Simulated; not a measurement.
# O9P3KNi, r2SCAN: a self-consistent calculation at fixed positions

Program: an electronic-structure code (development build), plane waves with its own PAW datasets. The cell matches entry 1526546 of the Crystallography Open Database, at 0.994 times its volume per atom. It carries a charge of +2 e.

## Input

Lengths are in Å, energies in eV and positions fractional. Keys for the starting density, mixing and convergence are left out.

```yaml
crystal:
  lattice:
    - [5.02715281, 2.90242737, 2.31577321]
    - [-5.02715281, 2.90242737, 2.31577321]
    - [0.0, -5.80485475, 2.31577321]
  atoms:
    - { symbol: O, position: [0.6401, 0.9022, 0.9425] }
    - { symbol: O, position: [0.9425, 0.6401, 0.9022] }
    - { symbol: O, position: [0.9022, 0.9425, 0.6401] }
    - { symbol: P, position: [0.4795, 0.0311, 0.8974] }
    - { symbol: P, position: [0.8974, 0.4795, 0.0311] }
    - { symbol: P, position: [0.0311, 0.8974, 0.4795] }
    - { symbol: O, position: [0.2751, 0.8695, 0.6217] }
    - { symbol: O, position: [0.6217, 0.2751, 0.8695] }
    - { symbol: O, position: [0.8695, 0.6217, 0.2751] }
    - { symbol: K, position: [0.4933, 0.4933, 0.4933] }
    - { symbol: O, position: [0.3653, 0.0995, 0.0686] }
    - { symbol: O, position: [0.0686, 0.3653, 0.0995] }
    - { symbol: O, position: [0.0995, 0.0686, 0.3653] }
    - { symbol: Ni, position: [0.0, 0.0, 0.0] }
kpoints:
  mp_grid: { grid: [4, 4, 4], shift: [0.0, 0.0, 0.0] }
magnetization:
  spin_polarized: false
scf:
  occupations: { method: fermi_dirac, width: 0.0612 }
  lower_state_search: "off"
hamiltonian:
  pseudopotentials: { kind: paw }
  xc: r2scan
total_charge: 2
basis:
  ecutwfc: 500
```

## Result

- Free energy: -14794.7925 eV per cell, -1056.7709 eV per atom (its zero depends on the PAW datasets)
- Energy extrapolated to zero smearing: -14794.7911 eV per cell
- Valence electrons: 94
- k-points at the start of the run: 14
- Spin: not polarised

Electrons near each atom are the smooth valence density's integral over a sphere (radii in Å: O 0.95, P 1.39, K 1.40, Ni 1.38). The spheres may overlap, only waves up to 11 Å⁻¹ are summed, and the values aren't ionic charges.

| Atom | Electrons |
|---|---|
| O 1 | 5.87 |
| O 2 | 5.87 |
| O 3 | 5.87 |
| P 4 | 9.58 |
| P 5 | 9.58 |
| P 6 | 9.58 |
| O 7 | 6.01 |
| O 8 | 6.01 |
| O 9 | 6.01 |
| K 10 | 7.80 |
| O 11 | 5.86 |
| O 12 | 5.86 |
| O 13 | 5.86 |
| Ni 14 | 17.34 |

Long-wave Fourier components of the smooth valence density, as the integral over the cell of the density times exp(-iG·r), in electrons:

| h k l | d, Å | Re | Im |
|---|---|---|---|
| 0 0 1 | 5.431 | 22.1 | 2.70 |
| 0 1 0 | 5.431 | 22.1 | 2.70 |
| 1 0 0 | 5.431 | 22.1 | 2.70 |
| 0 1 -1 | 5.027 | 18.0 | -17.1 |
| 1 0 -1 | 5.027 | 18.0 | 17.1 |
| 1 -1 0 | 5.027 | 18.0 | -17.1 |
| 1 1 -1 | 3.689 | -4.83 | -6.20 |
| 1 -1 1 | 3.689 | -4.83 | -6.20 |
| 1 -1 -1 | 3.689 | -4.83 | 6.20 |
| 0 1 1 | 3.226 | 7.08 | -0.54 |
| 1 0 1 | 3.226 | 7.08 | -0.54 |
| 1 1 0 | 3.226 | 7.08 | -0.54 |
| 0 1 -2 | 2.974 | 13.4 | 1.35 |
| 0 2 -1 | 2.974 | 15.8 | 0.13 |

This state isn't known to be the ground state. Spin polarisation was switched off, and a magnetic state may lie much lower.
